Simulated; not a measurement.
# PdRb2Cl6, r2SCAN: a self-consistent calculation at fixed positions

Program: an electronic-structure code (development build), plane waves with its own PAW datasets. The cell matches entry 1010889 of the Crystallography Open Database, at 1.004 times its volume per atom.

## Input

Lengths are in Å, energies in eV and positions fractional. Keys for the starting density, mixing and convergence are left out.

```yaml
crystal:
  lattice:
    - [0.0, 5.001101, 5.001101]
    - [5.001101, 0.0, 5.001101]
    - [5.001101, 5.001101, 0.0]
  atoms:
    - { symbol: Pd, position: [0.0, 0.0, 0.0] }
    - { symbol: Rb, position: [0.25, 0.25, 0.25] }
    - { symbol: Rb, position: [0.75, 0.75, 0.75] }
    - { symbol: Cl, position: [0.76, 0.24, 0.24] }
    - { symbol: Cl, position: [0.24, 0.76, 0.24] }
    - { symbol: Cl, position: [0.24, 0.76, 0.76] }
    - { symbol: Cl, position: [0.76, 0.24, 0.76] }
    - { symbol: Cl, position: [0.24, 0.24, 0.76] }
    - { symbol: Cl, position: [0.76, 0.76, 0.24] }
kpoints:
  mp_grid: { grid: [3, 3, 3], shift: [0.0, 0.0, 0.0] }
magnetization:
  spin_polarized: false
scf:
  occupations: { method: fermi_dirac }
  lower_state_search: "off"
hamiltonian:
  pseudopotentials: { kind: paw }
  xc: r2scan
basis:
  ecutwfc: 500
```

## Result

- Free energy: -20055.5461 eV per cell, -2228.3940 eV per atom (its zero depends on the PAW datasets)
- Energy extrapolated to zero smearing: -20055.5452 eV per cell
- Valence electrons: 78
- k-points at the start of the run: 4
- Spin: not polarised

Electrons near each atom are the smooth valence density's integral over a sphere (radii in Å: Pd 1.40, Rb 1.40, Cl 1.28). The spheres may overlap, only waves up to 11 Å⁻¹ are summed, and the values aren't ionic charges.

| Atom | Electrons |
|---|---|
| Pd 1 | 17.21 |
| Rb 2 | 7.44 |
| Rb 3 | 7.44 |
| Cl 4 | 6.16 |
| Cl 5 | 6.16 |
| Cl 6 | 6.16 |
| Cl 7 | 6.16 |
| Cl 8 | 6.16 |
| Cl 9 | 6.16 |

Long-wave Fourier components of the smooth valence density, as its integral over the cell times exp(-iG·r), in electrons:

| h k l | d, Å | Re | Im |
|---|---|---|---|
| 0 0 1 | 5.775 | 17.8 | 0.00 |
| 0 1 0 | 5.775 | 17.8 | 0.00 |
| 1 0 0 | 5.775 | 17.8 | 0.00 |
| 1 1 1 | 5.775 | 17.8 | 0.00 |
| 0 1 1 | 5.001 | 13.0 | 0.00 |
| 1 0 1 | 5.001 | 13.0 | 0.00 |
| 1 1 0 | 5.001 | 13.0 | 0.00 |
| 0 1 -1 | 3.536 | 14.2 | 0.00 |
| 1 0 -1 | 3.536 | 14.2 | 0.00 |
| 1 1 2 | 3.536 | 14.2 | 0.00 |
| 1 2 1 | 3.536 | 14.2 | 0.00 |
| 1 -1 0 | 3.536 | 14.2 | 0.00 |
| 2 1 1 | 3.536 | 14.2 | 0.00 |
| 0 1 2 | 3.016 | 11.1 | 0.00 |

This state isn't known to be the ground state.
